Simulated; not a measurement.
# B4Sm2, PBE: a self-consistent calculation at fixed positions

Program: an electronic-structure code (development build), plane waves with its own PAW datasets. The cell is a known structure type with other elements put in, then strained and with its atoms displaced. It was generated, and needn't be a real material.

## Input

Lengths are in Å, energies in eV and positions fractional. Keys for the starting density, mixing and convergence are left out.

```yaml
crystal:
  lattice:
    - [-0.000486, 3.604606, 0.078186]
    - [3.771434, -0.000486, -0.080884]
    - [2.018916, 1.673069, -5.736472]
  atoms:
    - { symbol: B, position: [0.427527, 0.420647, 0.167465] }
    - { symbol: B, position: [0.165162, 0.662867, 0.670095] }
    - { symbol: B, position: [0.324576, 0.837009, 0.332546] }
    - { symbol: B, position: [0.603365, 0.593421, 0.830293] }
    - { symbol: Sm, position: [0.995114, 0.968831, 0.000241] }
    - { symbol: Sm, position: [0.754301, 0.268476, 0.499537] }
kpoints:
  mp_grid: { grid: [5, 5, 3], shift: [0.5, 0.0, 0.0] }
magnetization:
  spin_polarized: false
scf:
  occupations: { method: fermi_dirac }
  lower_state_search: "off"
hamiltonian:
  pseudopotentials: { kind: paw }
  xc: pbe
basis:
  ecutwfc: 420
```

## Result

- Free energy: -17105.2088 eV per cell, -2850.8681 eV per atom (its zero depends on the PAW datasets)
- Energy extrapolated to zero smearing: -17104.5860 eV per cell
- Valence electrons: 44
- k-points at the start of the run: 38
- Spin: not polarised

Electrons near each atom are the smooth valence density's integral over a sphere (radii in Å: B 1.15, Sm 1.40). The spheres may overlap, only waves up to 11 Å⁻¹ are summed, and the values aren't ionic charges.

| Atom | Electrons |
|---|---|
| B 1 | 2.74 |
| B 2 | 2.78 |
| B 3 | 2.73 |
| B 4 | 2.78 |
| Sm 5 | 13.91 |
| Sm 6 | 13.90 |

Long-wave Fourier components of the smooth valence density, as its integral over the cell times exp(-iG·r), in electrons:

| h k l | d, Å | Re | Im |
|---|---|---|---|
| 0 0 1 | 5.727 | 0.00 | -0.02 |
| 0 1 1 | 3.628 | 8.07 | 9.18 |
| 0 1 0 | 3.533 | 5.72 | -4.91 |
| 1 0 0 | 3.480 | 7.41 | 7.53 |
| 1 0 1 | 3.393 | 6.54 | -6.37 |
| 0 0 2 | 2.863 | 13.8 | 0.03 |
| 0 1 2 | 2.744 | 6.80 | -6.26 |
| 1 0 -1 | 2.680 | 7.45 | -7.32 |
| 0 1 -1 | 2.624 | 8.25 | 8.93 |
| 1 1 1 | 2.606 | -0.13 | 2.30 |
| 1 -1 0 | 2.602 | -0.06 | -2.05 |
| 1 0 2 | 2.564 | 7.33 | 7.50 |
| 1 -1 -1 | 2.427 | 15.2 | -0.53 |
| 1 1 0 | 2.373 | 14.4 | 0.45 |

This state isn't known to be the ground state.
